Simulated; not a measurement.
# Ag2Hg2As2S6, a composed functional: a self-consistent calculation at fixed positions

Program: an electronic-structure code (development build), plane waves with its own PAW datasets. The cell is strained, with displaced atoms. It was generated, and needn't be a real material.

## Input

Lengths are in Å, energies in eV and positions fractional. Keys for the starting density, mixing and convergence are left out.

```yaml
crystal:
  lattice:
    - [-7.64919, -0.149518, 0.017453]
    - [-1.512904, -5.756898, 3.009319]
    - [-1.29468, 5.733171, 3.067291]
  atoms:
    - { symbol: Ag, position: [0.719727, 0.977071, 0.061511] }
    - { symbol: Ag, position: [0.241455, 0.040476, 0.934969] }
    - { symbol: Hg, position: [0.175265, 0.757291, 0.418566] }
    - { symbol: Hg, position: [0.686108, 0.330074, 0.721024] }
    - { symbol: As, position: [0.693627, 0.708638, 0.406065] }
    - { symbol: As, position: [0.230551, 0.349619, 0.656398] }
    - { symbol: S, position: [0.554746, 0.466117, 0.460825] }
    - { symbol: S, position: [0.094152, 0.43327, 0.413131] }
    - { symbol: S, position: [0.998994, 0.179577, 0.715899] }
    - { symbol: S, position: [0.509966, 0.77438, 0.153348] }
    - { symbol: S, position: [0.565129, 0.987593, 0.788128] }
    - { symbol: S, position: [0.066711, 0.732297, 0.015509] }
kpoints:
  mp_grid: { grid: [3, 4, 4], shift: [0.0, 0.0, 0.0] }
magnetization:
  spin_polarized: false
scf:
  occupations: { method: fermi_dirac }
  lower_state_search: "off"
hamiltonian:
  pseudopotentials: { kind: paw }
  xc: { exchange: pbe, correlation: vwn5 }
basis:
  ecutwfc: 420
```

## Result

- Free energy: -58406.5981 eV per cell, -4867.2165 eV per atom (its zero depends on the PAW datasets)
- Energy extrapolated to zero smearing: -58406.5967 eV per cell
- Valence electrons: 144
- k-points at the start of the run: 26
- Spin: not polarised

Electrons near each atom are the smooth valence density's integral over a sphere (radii in Å: Ag 1.40, Hg 1.40, As 1.40, S 1.32). The spheres may overlap, only waves up to 11 Å⁻¹ are summed, and the values aren't ionic charges.

| Atom | Electrons |
|---|---|
| Ag 1 | 18.09 |
| Ag 2 | 18.01 |
| Hg 3 | 18.70 |
| Hg 4 | 18.62 |
| As 5 | 14.20 |
| As 6 | 14.03 |
| S 7 | 5.37 |
| S 8 | 5.42 |
| S 9 | 5.55 |
| S 10 | 5.29 |
| S 11 | 5.66 |
| S 12 | 5.35 |

Long-wave Fourier components of the smooth valence density, as the integral over the cell of the density times exp(-iG·r), in electrons:

| h k l | d, Å | Re | Im |
|---|---|---|---|
| 1 0 0 | 6.933 | -4.87 | -1.35 |
| 0 1 -1 | 5.742 | -1.67 | -4.04 |
| 0 0 1 | 5.389 | -6.26 | 13.4 |
| 1 1 0 | 5.360 | -0.12 | 0.87 |
| 0 1 0 | 5.344 | 12.0 | 4.92 |
| 1 0 1 | 5.257 | 0.35 | 4.56 |
| 1 1 -1 | 4.510 | -17.3 | -6.05 |
| 1 -1 1 | 4.339 | 10.1 | 0.83 |
| 1 0 -1 | 3.669 | -8.22 | 7.65 |
| 2 1 0 | 3.623 | -4.49 | 8.02 |
| 1 -1 0 | 3.607 | -1.01 | -2.96 |
| 2 0 1 | 3.545 | -1.81 | 5.17 |
| 2 0 0 | 3.466 | -48.6 | -47.7 |
| 1 1 1 | 3.346 | -1.99 | 4.03 |

This state isn't known to be the ground state.
